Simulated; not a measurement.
# InNSc3, HSE06: a self-consistent calculation at fixed positions

Program: an electronic-structure code (development build), plane waves with its own PAW datasets. The cell is strained, with displaced atoms. It was generated, and needn't be a real material.

## Input

Lengths are in Å, energies in eV and positions fractional. Keys for the starting density, mixing and convergence are left out.

```yaml
crystal:
  lattice:
    - [4.434541, 0.034787, -0.046552]
    - [0.034787, 4.441975, 0.043496]
    - [-0.046552, 0.043496, 4.509161]
  atoms:
    - { symbol: In, position: [0.992059, 0.997947, 0.998113] }
    - { symbol: "N", position: [0.502172, 0.492803, 0.490484] }
    - { symbol: Sc, position: [0.50501, 0.498523, 0.991794] }
    - { symbol: Sc, position: [0.000953, 0.503788, 0.493545] }
    - { symbol: Sc, position: [0.497289, 0.998653, 0.506247] }
kpoints:
  mp_grid: { grid: [3, 3, 3], shift: [0, 0, 0] }
magnetization:
  spin_polarized: false
scf:
  occupations: { method: fermi_dirac }
hamiltonian:
  pseudopotentials: { kind: paw }
  xc: hse06
basis:
  ecutwfc: 420
```

## Result

The hybrid ran on the mesh above. Its free energy and density were then corrected to a 4×4×4 mesh, by adding the change that a PBE run showed between the two meshes.

- Free energy: -12399.3957 eV per cell, -2479.8791 eV per atom (its zero depends on the PAW datasets)
- Valence electrons: 51
- k-points at the start of the run: 14
- Spin: not polarised

Electrons near each atom are the smooth valence density's integral over a sphere (radii in Å: In 1.40, N 1.02, Sc 1.40). The spheres may overlap, only waves up to 11 Å⁻¹ are summed, and the values aren't ionic charges.

| Atom | Electrons |
|---|---|
| In 1 | 11.67 |
| N 2 | 4.95 |
| Sc 3 | 9.61 |
| Sc 4 | 9.65 |
| Sc 5 | 9.65 |

Long-wave Fourier components of the smooth valence density, as its integral over the cell times exp(-iG·r), in electrons:

| h k l | d, Å | Re | Im |
|---|---|---|---|
| 0 0 1 | 4.508 | -2.49 | 0.29 |
| 0 1 0 | 4.441 | -2.48 | 0.13 |
| 1 0 0 | 4.433 | -2.49 | 0.63 |
| 0 1 1 | 3.195 | 5.06 | 0.50 |
| 1 0 -1 | 3.195 | 5.09 | 1.26 |
| 1 1 0 | 3.163 | 5.01 | 0.50 |
| 0 1 -1 | 3.133 | 4.97 | -0.49 |
| 1 0 1 | 3.128 | 4.95 | 0.15 |
| 1 -1 0 | 3.113 | 4.93 | -0.36 |
| 1 -1 -1 | 2.596 | 19.9 | 0.17 |
| 1 1 -1 | 2.590 | 19.8 | -0.02 |
| 1 1 1 | 2.588 | 19.8 | 0.35 |
| 1 -1 1 | 2.528 | 19.4 | 0.51 |
| 0 0 2 | 2.254 | 22.2 | 0.94 |

This state isn't known to be the ground state.
